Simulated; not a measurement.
# H8Na2Ga2, PBE: a self-consistent calculation at fixed positions

Program: an electronic-structure code (development build), plane waves with its own PAW datasets. The cell is strained, with displaced atoms. It was generated, and needn't be a real material.

## Input

Lengths are in Å, energies in eV and positions fractional. Keys for the starting density, mixing and convergence are left out.

```yaml
crystal:
  lattice:
    - [3.366599, 3.105363, -0.007522]
    - [3.350514, -3.087866, -0.020661]
    - [0.02827, -0.014335, -6.782882]
  atoms:
    - { symbol: H, position: [0.171567, 0.182288, 0.755862] }
    - { symbol: H, position: [0.836671, 0.802386, 0.239354] }
    - { symbol: H, position: [0.18002, 0.179775, 0.239362] }
    - { symbol: H, position: [0.776055, 0.835459, 0.743996] }
    - { symbol: H, position: [0.681885, 0.314179, 0.539358] }
    - { symbol: H, position: [0.306483, 0.697279, 0.066488] }
    - { symbol: H, position: [0.303571, 0.704296, 0.450358] }
    - { symbol: H, position: [0.701327, 0.273809, 0.92154] }
    - { symbol: Na, position: [0.352527, 0.621737, 0.750282] }
    - { symbol: Na, position: [0.642333, 0.37137, 0.245044] }
    - { symbol: Ga, position: [0.830635, 0.131554, 0.749259] }
    - { symbol: Ga, position: [0.164496, 0.79214, 0.254065] }
kpoints:
  mp_grid: { grid: [4, 4, 3], shift: [0.0, 0.5, 0.5] }
magnetization:
  spin_polarized: false
scf:
  occupations: { method: fermi_dirac }
  lower_state_search: "off"
hamiltonian:
  pseudopotentials: { kind: paw }
  xc: pbe
basis:
  ecutwfc: 420
```

## Result

- Free energy: -10665.7619 eV per cell, -888.8135 eV per atom (its zero depends on the PAW datasets)
- Energy extrapolated to zero smearing: -10665.7619 eV per cell
- Valence electrons: 52
- k-points at the start of the run: 24
- Spin: not polarised

Electrons near each atom are the smooth valence density's integral over a sphere (radii in Å: H 0.66, Na 1.40, Ga 1.40). The spheres may overlap, only waves up to 11 Å⁻¹ are summed, and the values aren't ionic charges.

| Atom | Electrons |
|---|---|
| H 1 | 0.69 |
| H 2 | 0.73 |
| H 3 | 0.65 |
| H 4 | 0.79 |
| H 5 | 0.66 |
| H 6 | 0.75 |
| H 7 | 0.72 |
| H 8 | 0.77 |
| Na 9 | 8.26 |
| Na 10 | 8.31 |
| Ga 11 | 12.79 |
| Ga 12 | 12.71 |

Long-wave Fourier components of the smooth valence density, as the integral over the cell of the density times exp(-iG·r), in electrons:

| h k l | d, Å | Re | Im |
|---|---|---|---|
| 0 0 1 | 6.783 | -0.11 | -0.02 |
| 1 0 0 | 4.565 | 1.65 | 0.05 |
| 0 1 0 | 4.541 | -0.08 | 2.13 |
| 1 0 1 | 3.792 | -7.62 | -0.09 |
| 0 1 1 | 3.789 | 8.24 | 3.73 |
| 1 0 -1 | 3.783 | 7.35 | 0.62 |
| 0 1 -1 | 3.758 | -8.27 | -4.59 |
| 0 0 2 | 3.391 | -34.0 | -0.07 |
| 1 1 0 | 3.358 | 33.3 | 5.29 |
| 1 -1 0 | 3.097 | -10.4 | 2.30 |
| 1 1 1 | 3.020 | -1.51 | -0.07 |
| 1 1 -1 | 3.000 | 1.13 | 0.02 |
| 1 -1 -1 | 2.821 | 27.5 | -3.17 |
| 1 -1 1 | 2.812 | -27.1 | 3.51 |

This state isn't known to be the ground state.
